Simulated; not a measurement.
# Li8Sn4Cu4, PBEsol: a self-consistent calculation at fixed positions

Program: an electronic-structure code (development build), plane waves with its own PAW datasets. The cell is a slab in vacuum. It was generated, and needn't be a real material.

## Input

Lengths are in Å, energies in eV and positions fractional. Keys for the starting density, mixing and convergence are left out.

```yaml
crystal:
  lattice:
    - [6.042776, 0.0, 0.0]
    - [-0.073742, 4.466082, 0.0]
    - [0.0, 0.0, 24.21766755]
  atoms:
    - { symbol: Li, position: [0.74449, 0.237915, 0.36583589] }
    - { symbol: Li, position: [0.244636, 0.736472, 0.45987038] }
    - { symbol: Li, position: [0.762143, 0.24234, 0.53802346] }
    - { symbol: Li, position: [0.19947, 0.648341, 0.64311369] }
    - { symbol: Sn, position: [0.271107, 0.201966, 0.36368069] }
    - { symbol: Sn, position: [0.736681, 0.733909, 0.45287986] }
    - { symbol: Sn, position: [0.222038, 0.305345, 0.54403486] }
    - { symbol: Sn, position: [0.684479, 0.644243, 0.64901657] }
    - { symbol: Cu, position: [0.986457, 0.746194, 0.36333583], spin: 1.0 }
    - { symbol: Cu, position: [0.49048, 0.226038, 0.45505917], spin: 1.0 }
    - { symbol: Cu, position: [0.985279, 0.653233, 0.54593844], spin: 1.0 }
    - { symbol: Cu, position: [0.490492, 0.244421, 0.64085479], spin: 1.0 }
    - { symbol: Li, position: [0.561429, 0.728961, 0.35098343] }
    - { symbol: Li, position: [0.996794, 0.229507, 0.45966941] }
    - { symbol: Li, position: [0.513726, 0.685608, 0.55339522] }
    - { symbol: Li, position: [0.006743, 0.107873, 0.63902597] }
kpoints:
  mp_grid: { grid: [3, 4, 1], shift: [0.0, 0.5, 0.0] }
magnetization:
  spin_polarized: true
scf:
  occupations: { method: fermi_dirac }
hamiltonian:
  pseudopotentials: { kind: paw }
  xc: pbesol
efield:
  axis: 3
  dipole_correction: true
basis:
  ecutwfc: 420
```

## Result

- Free energy: -51776.7637 eV per cell, -3236.0477 eV per atom (its zero depends on the PAW datasets)
- Energy extrapolated to zero smearing: -51776.6617 eV per cell
- Valence electrons: 156
- k-points at the start of the run: 6
- Spin: collinear, with every site's spin moment under 0.01 μB

Electrons near each atom are the smooth valence density's integral over a sphere (radii in Å: Li 1.40, Sn 1.40, Cu 1.40). The spheres may overlap, only waves up to 11 Å⁻¹ are summed, and the values aren't ionic charges.

| Atom | Electrons |
|---|---|
| Li 1 | 2.77 |
| Li 2 | 2.82 |
| Li 3 | 2.94 |
| Li 4 | 2.71 |
| Sn 5 | 12.29 |
| Sn 6 | 12.41 |
| Sn 7 | 12.65 |
| Sn 8 | 12.51 |
| Cu 9 | 18.38 |
| Cu 10 | 18.59 |
| Cu 11 | 18.84 |
| Cu 12 | 18.70 |
| Li 13 | 2.71 |
| Li 14 | 3.02 |
| Li 15 | 2.97 |
| Li 16 | 2.63 |

Long-wave Fourier components of the smooth valence density, as its integral over the cell times exp(-iG·r), in electrons:

| h k l | d, Å | Re | Im |
|---|---|---|---|
| 0 0 1 | 24.218 | -123 | 1.05 |
| 0 0 2 | 12.109 | 49.2 | 0.54 |
| 0 0 3 | 8.073 | 15.8 | -3.85 |
| 0 0 4 | 6.054 | -34.4 | 5.11 |
| 1 0 0 | 6.042 | -4.21 | 1.50 |
| 1 0 1 | 5.862 | -5.14 | -16.4 |
| 1 0 -1 | 5.862 | 8.24 | 15.2 |
| 1 0 2 | 5.406 | 8.66 | 13.0 |
| 1 0 -2 | 5.406 | -1.01 | -15.0 |
| 0 0 5 | 4.843 | 9.46 | -1.88 |
| 1 0 3 | 4.837 | -0.57 | 10.1 |
| 1 0 -3 | 4.837 | -12.8 | -7.63 |
| 0 1 0 | 4.466 | -15.4 | -3.90 |
| 0 1 1 | 4.392 | 21.3 | -7.15 |

This state isn't known to be the ground state.
